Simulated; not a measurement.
# Tm2Br2O2, PBE with spin-orbit coupling: a self-consistent calculation at fixed positions

Program: an electronic-structure code (development build), plane waves with its own PAW datasets. The cell is a known structure type with other elements put in, at an estimated volume. It was generated, and needn't be a real material.

## Input

Lengths are in Å, energies in eV and positions fractional. Keys for the starting density, mixing and convergence are left out.

```yaml
crystal:
  lattice:
    - [3.805001, 0.0, 0.0]
    - [0.0, 3.805001, 0.0]
    - [0.0, 0.0, 8.443654]
  atoms:
    - { symbol: Tm, position: [0.75, 0.75, 0.36724], spin: 2, spin_axis: [1.0, 0.0, 0.0] }
    - { symbol: Tm, position: [0.25, 0.25, 0.63276], spin: 2, spin_axis: [1.0, 0.0, 0.0] }
    - { symbol: Br, position: [0.25, 0.25, 0.1718] }
    - { symbol: Br, position: [0.75, 0.75, 0.8282] }
    - { symbol: O, position: [0.75, 0.25, 0.5] }
    - { symbol: O, position: [0.25, 0.75, 0.5] }
kpoints:
  mp_grid: { grid: [5, 5, 2], shift: [0.0, 0.0, 0.0] }
magnetization:
  noncollinear: true
  spin_orbit: true
scf:
  occupations: { method: methfessel_paxton, width: 0.0756 }
hamiltonian:
  pseudopotentials: { kind: paw_fr }
  xc: pbe
basis:
  ecutwfc: 420
```

## Result

- Free energy: -32565.8944 eV per cell, -5427.6491 eV per atom (its zero depends on the PAW datasets)
- Energy extrapolated to zero smearing: -32565.8954 eV per cell
- Valence electrons: 72
- k-points at the start of the run: 18
- Spin: spinor wavefunctions
- Total spin moment of the cell: about (2.6, 0.0, 0.0) μB

Electrons near each atom are the smooth valence density's integral over a sphere (radii in Å: Tm 1.40, Br 1.40, O 0.95). The spheres may overlap, only waves up to 11 Å⁻¹ are summed, and the values aren't ionic charges. The spin moments are the program's own, under a smooth weight round each atom that overlaps its neighbours', so an atom can show some of a neighbour's spin and they needn't add up to the total.

| Atom | Electrons | Spin moment (x, y, z), μB |
|---|---|---|
| Tm 1 | 20.89 | 1.16, 0.00, 0.00 |
| Tm 2 | 20.89 | 1.16, 0.00, 0.00 |
| Br 3 | 6.13 | 0.01, 0.00, 0.00 |
| Br 4 | 6.13 | 0.01, 0.00, 0.00 |
| O 5 | 5.77 | 0.12, 0.00, 0.00 |
| O 6 | 5.77 | 0.12, 0.00, 0.00 |

Long-wave Fourier components of the smooth valence density, as its integral over the cell times exp(-iG·r), in electrons:

| h k l | d, Å | Re | Im |
|---|---|---|---|
| 0 0 1 | 8.444 | -34.6 | 0.00 |
| 0 0 2 | 4.222 | 2.13 | 0.00 |
| 0 1 1 | 3.469 | 18.5 | 0.00 |
| 0 1 -1 | 3.469 | -18.5 | 0.00 |
| 1 0 1 | 3.469 | 18.5 | 0.00 |
| 1 0 -1 | 3.469 | -18.5 | 0.00 |
| 0 1 2 | 2.826 | -34.3 | 0.00 |
| 0 1 -2 | 2.826 | 34.3 | 0.00 |
| 1 0 2 | 2.826 | -34.3 | 0.00 |
| 1 0 -2 | 2.826 | 34.3 | 0.00 |
| 0 0 3 | 2.815 | 10.6 | 0.00 |
| 1 1 0 | 2.691 | -25.3 | 0.00 |
| 1 -1 0 | 2.691 | 25.3 | 0.00 |
| 1 1 1 | 2.563 | 9.06 | 0.00 |

A later search on this cell and these settings reached a state 18 meV per atom lower, so the state above isn't the ground state. An open f shell has many self-consistent states, and a run often ends in a higher one.
